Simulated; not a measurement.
# H3BeTe, PBE with spin-orbit coupling: a self-consistent calculation at fixed positions

Program: an electronic-structure code (development build), plane waves with its own PAW datasets. The cell is a known structure type with other elements put in, then strained and with its atoms displaced. It was generated, and needn't be a real material.

## Input

Lengths are in Å, energies in eV and positions fractional. Keys for the starting density, mixing and convergence are left out.

```yaml
crystal:
  lattice:
    - [3.693728, -0.006116, 0.007311]
    - [-0.006116, 3.715643, -0.007191]
    - [0.007311, -0.007191, 3.708591]
  atoms:
    - { symbol: H, position: [0.002498, 0.512392, 0.520019] }
    - { symbol: H, position: [0.537598, 0.023972, 0.475414] }
    - { symbol: H, position: [0.494152, 0.489856, 0.005721] }
    - { symbol: Be, position: [0.47373, 0.519982, 0.471462] }
    - { symbol: Te, position: [0.989559, 0.005452, 0.009992] }
kpoints:
  mp_grid: { grid: [5, 5, 5], shift: [0.0, 0.0, 0.5] }
magnetization:
  noncollinear: true
  spin_orbit: true
scf:
  occupations: { method: fermi_dirac, width: 0.0356 }
hamiltonian:
  pseudopotentials: { kind: paw_fr }
  xc: pbe
basis:
  ecutwfc: 420
```

## Result

- Free energy: -7119.1132 eV per cell, -1423.8226 eV per atom (its zero depends on the PAW datasets)
- Energy extrapolated to zero smearing: -7119.1100 eV per cell
- Valence electrons: 21
- k-points at the start of the run: 63
- Spin: spinor wavefunctions, with every site's spin moment under 0.01 μB

Electrons near each atom are the smooth valence density's integral over a sphere (radii in Å: H 0.66, Be 1.31, Te 1.40). The spheres may overlap, only waves up to 11 Å⁻¹ are summed, and the values aren't ionic charges.

| Atom | Electrons |
|---|---|
| H 1 | 0.59 |
| H 2 | 0.58 |
| H 3 | 0.59 |
| Be 4 | 1.58 |
| Te 5 | 13.85 |

Long-wave Fourier components of the smooth valence density, as its integral over the cell times exp(-iG·r), in electrons:

| h k l | d, Å | Re | Im |
|---|---|---|---|
| 0 1 0 | 3.716 | 9.40 | -0.38 |
| 0 0 1 | 3.708 | 9.40 | -0.90 |
| 1 0 0 | 3.694 | 9.39 | 0.70 |
| 0 1 -1 | 2.630 | 7.90 | 0.27 |
| 1 -1 0 | 2.624 | 7.82 | 0.92 |
| 1 0 1 | 2.622 | 7.82 | 0.21 |
| 0 1 1 | 2.620 | 7.81 | -0.88 |
| 1 1 0 | 2.615 | 7.89 | 0.63 |
| 1 0 -1 | 2.612 | 7.71 | 0.70 |
| 1 -1 1 | 2.148 | 7.92 | 0.15 |
| 1 1 1 | 2.137 | 7.85 | -0.45 |
| 1 1 -1 | 2.137 | 7.79 | 0.46 |
| 1 -1 -1 | 2.136 | 7.78 | 1.05 |
| 0 2 0 | 1.858 | 6.42 | -0.48 |

This state isn't known to be the ground state.
